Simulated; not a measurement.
# TlSe2Pd, a composed functional: a self-consistent calculation at fixed positions

Program: an electronic-structure code (development build), plane waves with its own PAW datasets. The cell is a known structure type with other elements put in, at an estimated volume. It was generated, and needn't be a real material.

## Input

Lengths are in Å, energies in eV and positions fractional. Keys for the starting density, mixing and convergence are left out.

```yaml
crystal:
  lattice:
    - [3.679587, 0.0, 0.0]
    - [-1.839794, 3.186618, 0.0]
    - [-1.839794, 1.062203, 7.599076]
  atoms:
    - { symbol: Tl, position: [0.1667, 0.8333, 0.5001] }
    - { symbol: Se, position: [0.39, 0.61, 0.17] }
    - { symbol: Pd, position: [0.0, 0.0, 0.0] }
    - { symbol: Se, position: [0.61, 0.39, 0.83] }
kpoints:
  mp_grid: { grid: [6, 6, 3], shift: [0.5, 0.5, 0.0] }
magnetization:
  spin_polarized: false
scf:
  occupations: { method: methfessel_paxton, width: 0.0113 }
  lower_state_search: "off"
hamiltonian:
  pseudopotentials: { kind: paw }
  xc: { exchange: { b88: 0.39, rpw86: 0.61 }, correlation: pbesol }
basis:
  ecutwfc: 420
```

## Result

- Free energy: -29544.7109 eV per cell, -7386.1777 eV per atom (its zero depends on the PAW datasets)
- Energy extrapolated to zero smearing: -29544.7109 eV per cell
- Valence electrons: 63
- k-points at the start of the run: 33
- Spin: not polarised

Electrons near each atom are the smooth valence density's integral over a sphere (radii in Å: Tl 1.40, Se 1.40, Pd 1.40). The spheres may overlap, only waves up to 11 Å⁻¹ are summed, and the values aren't ionic charges.

| Atom | Electrons |
|---|---|
| Tl 1 | 11.19 |
| Se 2 | 15.09 |
| Pd 3 | 17.57 |
| Se 4 | 15.10 |

Long-wave Fourier components of the smooth valence density, as its integral over the cell times exp(-iG·r), in electrons:

| h k l | d, Å | Re | Im |
|---|---|---|---|
| 0 0 1 | 7.599 | 19.5 | 0.01 |
| 0 0 2 | 3.800 | 8.74 | -0.01 |
| 1 0 0 | 3.156 | -1.61 | -6.30 |
| 1 -1 -1 | 3.156 | -1.62 | 6.30 |
| 0 1 0 | 3.156 | -1.61 | 6.30 |
| 1 0 -1 | 3.069 | 12.5 | 6.13 |
| 1 -1 0 | 3.069 | 12.5 | -6.12 |
| 0 1 1 | 3.069 | 12.5 | -6.13 |
| 1 0 1 | 2.781 | -11.5 | 5.50 |
| 1 -1 -2 | 2.781 | -11.5 | -5.50 |
| 0 1 -1 | 2.781 | -11.5 | -5.50 |
| 1 0 -2 | 2.612 | 32.0 | -5.08 |
| 1 -1 1 | 2.612 | 32.0 | 5.07 |
| 0 1 2 | 2.612 | 32.0 | 5.08 |

This state isn't known to be the ground state.
